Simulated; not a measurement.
# Tl4Pb2Hf2S8, PBE: a self-consistent calculation at fixed positions

Program: an electronic-structure code (development build), plane waves with its own PAW datasets. The cell is strained, with displaced atoms. It was generated, and needn't be a real material.

## Input

Lengths are in Å, energies in eV and positions fractional. Keys for the starting density, mixing and convergence are left out.

```yaml
crystal:
  lattice:
    - [-0.012761, 8.250617, -0.190554]
    - [7.8912, -4.137308, 0.080878]
    - [2.268728, 0.143313, -6.274039]
  atoms:
    - { symbol: Tl, position: [0.609937, 0.470165, 0.761977] }
    - { symbol: Tl, position: [0.111938, 0.480971, 0.749468] }
    - { symbol: Tl, position: [0.352056, 0.509109, 0.224736] }
    - { symbol: Tl, position: [0.906872, 0.506028, 0.25883] }
    - { symbol: Pb, position: [0.621637, 0.952737, 0.793757] }
    - { symbol: Pb, position: [0.403062, 0.000349, 0.297652] }
    - { symbol: Hf, position: [0.152818, 0.012907, 0.773727] }
    - { symbol: Hf, position: [0.896571, 0.022589, 0.226046] }
    - { symbol: S, position: [0.224491, 0.198897, 0.955664] }
    - { symbol: S, position: [0.951062, 0.777749, 0.539697] }
    - { symbol: S, position: [0.803966, 0.82209, 0.999151] }
    - { symbol: S, position: [0.984665, 0.186559, 0.478735] }
    - { symbol: S, position: [0.436856, 0.186828, 0.561584] }
    - { symbol: S, position: [0.239749, 0.78897, 0.971819] }
    - { symbol: S, position: [0.571934, 0.79305, 0.479811] }
    - { symbol: S, position: [0.75359, 0.230608, 0.055999] }
kpoints:
  mp_grid: { grid: [3, 3, 3], shift: [0.0, 0.5, 0.0] }
magnetization:
  spin_polarized: false
scf:
  occupations: { method: fermi_dirac }
  lower_state_search: "off"
hamiltonian:
  pseudopotentials: { kind: paw }
  xc: pbe
basis:
  ecutwfc: 420
```

## Result

- Free energy: -108259.9979 eV per cell, -6766.2499 eV per atom (its zero depends on the PAW datasets)
- Energy extrapolated to zero smearing: -108259.9962 eV per cell
- Valence electrons: 180
- k-points at the start of the run: 14
- Spin: not polarised

Electrons near each atom are the smooth valence density's integral over a sphere (radii in Å: Tl 1.40, Pb 1.40, Hf 1.40, S 1.32). The spheres may overlap, only waves up to 11 Å⁻¹ are summed, and the values aren't ionic charges.

| Atom | Electrons |
|---|---|
| Tl 1 | 11.21 |
| Tl 2 | 11.17 |
| Tl 3 | 11.15 |
| Tl 4 | 11.20 |
| Pb 5 | 11.97 |
| Pb 6 | 11.91 |
| Hf 7 | 24.30 |
| Hf 8 | 23.86 |
| S 9 | 5.59 |
| S 10 | 5.24 |
| S 11 | 5.45 |
| S 12 | 5.36 |
| S 13 | 5.52 |
| S 14 | 5.36 |
| S 15 | 5.29 |
| S 16 | 5.31 |

Long-wave Fourier components of the smooth valence density, as its integral over the cell times exp(-iG·r), in electrons:

| h k l | d, Å | Re | Im |
|---|---|---|---|
| 0 1 0 | 7.409 | 38.5 | -3.90 |
| 1 -1 0 | 7.262 | 17.6 | 3.76 |
| 1 0 0 | 7.147 | 20.1 | -4.38 |
| 0 0 1 | 6.265 | 8.43 | 2.68 |
| 0 1 1 | 5.877 | 3.05 | 0.29 |
| 1 0 1 | 5.279 | 24.8 | -7.17 |
| 1 -1 -1 | 5.072 | -21.1 | -2.88 |
| 1 -1 1 | 4.472 | 27.1 | 9.57 |
| 1 0 -1 | 4.294 | -14.6 | 6.16 |
| 1 -2 0 | 4.272 | 22.5 | 2.70 |
| 1 1 0 | 4.202 | 7.52 | -5.18 |
| 1 1 1 | 4.146 | 28.7 | -5.19 |
| 0 1 -1 | 4.137 | 4.77 | -1.26 |
| 2 -1 0 | 4.122 | -4.05 | 2.56 |

This state isn't known to be the ground state.
